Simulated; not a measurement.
# Na2I6Pt, r2SCAN: a self-consistent calculation at fixed positions

Program: an electronic-structure code (development build), plane waves with its own PAW datasets. The cell is a known structure type with other elements put in, then strained and with its atoms displaced. It was generated, and needn't be a real material.

## Input

Lengths are in Å, energies in eV and positions fractional. Keys for the starting density, mixing and convergence are left out.

```yaml
crystal:
  lattice:
    - [0.106844, 5.069347, 5.200608]
    - [5.208998, -0.002882, 5.310334]
    - [5.273245, 5.243321, -0.067129]
  atoms:
    - { symbol: Na, position: [0.251577, 0.236278, 0.266346] }
    - { symbol: Na, position: [0.760446, 0.732455, 0.749208] }
    - { symbol: I, position: [0.23706, 0.229192, 0.76121] }
    - { symbol: I, position: [0.764867, 0.768057, 0.25443] }
    - { symbol: I, position: [0.752551, 0.249992, 0.234413] }
    - { symbol: I, position: [0.230532, 0.768658, 0.750429] }
    - { symbol: I, position: [0.242644, 0.766176, 0.240783] }
    - { symbol: I, position: [0.764528, 0.238362, 0.7429] }
    - { symbol: Pt, position: [0.988876, 0.002824, 0.001769] }
kpoints:
  mp_grid: { grid: [3, 3, 3], shift: [0.0, 0.0, 0.5] }
magnetization:
  spin_polarized: false
scf:
  occupations: { method: fermi_dirac }
  lower_state_search: "off"
hamiltonian:
  pseudopotentials: { kind: paw }
  xc: r2scan
basis:
  ecutwfc: 500
```

## Result

- Free energy: -60686.1611 eV per cell, -6742.9068 eV per atom (its zero depends on the PAW datasets)
- Energy extrapolated to zero smearing: -60686.1559 eV per cell
- Valence electrons: 138
- k-points at the start of the run: 14
- Spin: not polarised

Electrons near each atom are the smooth valence density's integral over a sphere (radii in Å: Na 1.40, I 1.40, Pt 1.40). The spheres may overlap, only waves up to 11 Å⁻¹ are summed, and the values aren't ionic charges.

| Atom | Electrons |
|---|---|
| Na 1 | 8.08 |
| Na 2 | 8.08 |
| I 3 | 15.23 |
| I 4 | 15.27 |
| I 5 | 15.23 |
| I 6 | 15.21 |
| I 7 | 15.20 |
| I 8 | 15.22 |
| Pt 9 | 17.58 |

Long-wave Fourier components of the smooth valence density, as its integral over the cell times exp(-iG·r), in electrons:

| h k l | d, Å | Re | Im |
|---|---|---|---|
| 0 0 1 | 6.135 | 17.2 | -0.07 |
| 0 1 0 | 6.031 | 23.3 | -0.41 |
| 1 1 1 | 6.031 | 22.6 | 0.43 |
| 1 0 0 | 5.865 | 22.5 | 1.10 |
| 1 1 0 | 5.287 | 28.1 | -1.43 |
| 0 1 1 | 5.185 | 27.2 | -1.00 |
| 1 0 1 | 5.153 | 27.0 | 2.70 |
| 0 1 -1 | 3.755 | 2.99 | -0.29 |
| 1 2 1 | 3.719 | 3.94 | 3.12 |
| 1 1 2 | 3.718 | 2.61 | -6.08 |
| 1 0 -1 | 3.685 | 3.02 | -1.68 |
| 2 1 1 | 3.629 | 3.70 | 4.62 |
| 1 -1 0 | 3.596 | 3.39 | -3.56 |
| 1 1 -1 | 3.207 | 9.48 | 0.42 |

This state isn't known to be the ground state.
